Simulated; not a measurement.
# Al3Sr4, PBE: a self-consistent calculation at fixed positions

Program: an electronic-structure code (development build), plane waves with its own PAW datasets. The system is an isolated atom, molecule or cluster in a periodic box.

## Input

Lengths are in Å, energies in eV and positions fractional. Keys for the starting density, mixing and convergence are left out.

```yaml
crystal:
  lattice:
    - [16.918338, 0.0, 0.0]
    - [0.0, 14.909272, 0.0]
    - [0.0, 0.0, 16.59423]
  atoms:
    - { symbol: Al, position: [0.504660024, 0.442289171, 0.485178436] }
    - { symbol: Al, position: [0.562025086, 0.561088515, 0.518226634] }
    - { symbol: Sr, position: [0.65100411, 0.396024074, 0.601345881] }
    - { symbol: Sr, position: [0.428715443, 0.508555353, 0.64418773] }
    - { symbol: Sr, position: [0.631499009, 0.486862604, 0.35581227] }
    - { symbol: Al, position: [0.34899589, 0.403214435, 0.485691014] }
    - { symbol: Sr, position: [0.406652722, 0.603975926, 0.406869936] }
kpoints:
  mp_grid: { grid: [1, 1, 1], shift: [0.0, 0.0, 0.0] }
magnetization:
  spin_polarized: false
scf:
  occupations: { method: fermi_dirac }
  lower_state_search: "off"
hamiltonian:
  pseudopotentials: { kind: paw }
  xc: pbe
total_charge: 1
basis:
  ecutwfc: 420
```

## Result

- Free energy: -15778.6540 eV per cell, -2254.0934 eV per atom (its zero depends on the PAW datasets)
- Energy extrapolated to zero smearing: -15778.4793 eV per cell
- Valence electrons: 48
- k-points at the start of the run: 1
- Spin: not polarised

Electrons near each atom are the smooth valence density's integral over a sphere (radii in Å: Al 1.40, Sr 1.40). The spheres may overlap, only waves up to 11 Å⁻¹ are summed, and the values aren't ionic charges.

| Atom | Electrons |
|---|---|
| Al 1 | 2.27 |
| Al 2 | 2.20 |
| Sr 3 | 7.96 |
| Sr 4 | 7.99 |
| Sr 5 | 7.98 |
| Al 6 | 1.71 |
| Sr 7 | 7.97 |

Long-wave Fourier components of the smooth valence density, as its integral over the cell times exp(-iG·r), in electrons:

| h k l | d, Å | Re | Im |
|---|---|---|---|
| 1 0 0 | 16.918 | -35.7 | 4.03 |
| 0 0 1 | 16.594 | -36.0 | 0.23 |
| 0 1 0 | 14.909 | -41.2 | -1.87 |
| 1 0 1 | 11.847 | 27.6 | -2.81 |
| 1 0 -1 | 11.847 | 25.9 | -1.87 |
| 1 1 0 | 11.186 | 37.1 | -4.00 |
| 1 -1 0 | 11.186 | 24.6 | -3.41 |
| 0 1 1 | 11.091 | 35.3 | 1.31 |
| 0 1 -1 | 11.091 | 25.8 | 1.67 |
| 1 1 1 | 9.275 | -32.9 | 3.79 |
| 1 1 -1 | 9.275 | -22.1 | 1.06 |
| 1 -1 1 | 9.275 | -17.1 | 1.91 |
| 1 -1 -1 | 9.275 | -19.3 | 2.00 |
| 2 0 0 | 8.459 | 9.32 | -1.87 |

This state isn't known to be the ground state.
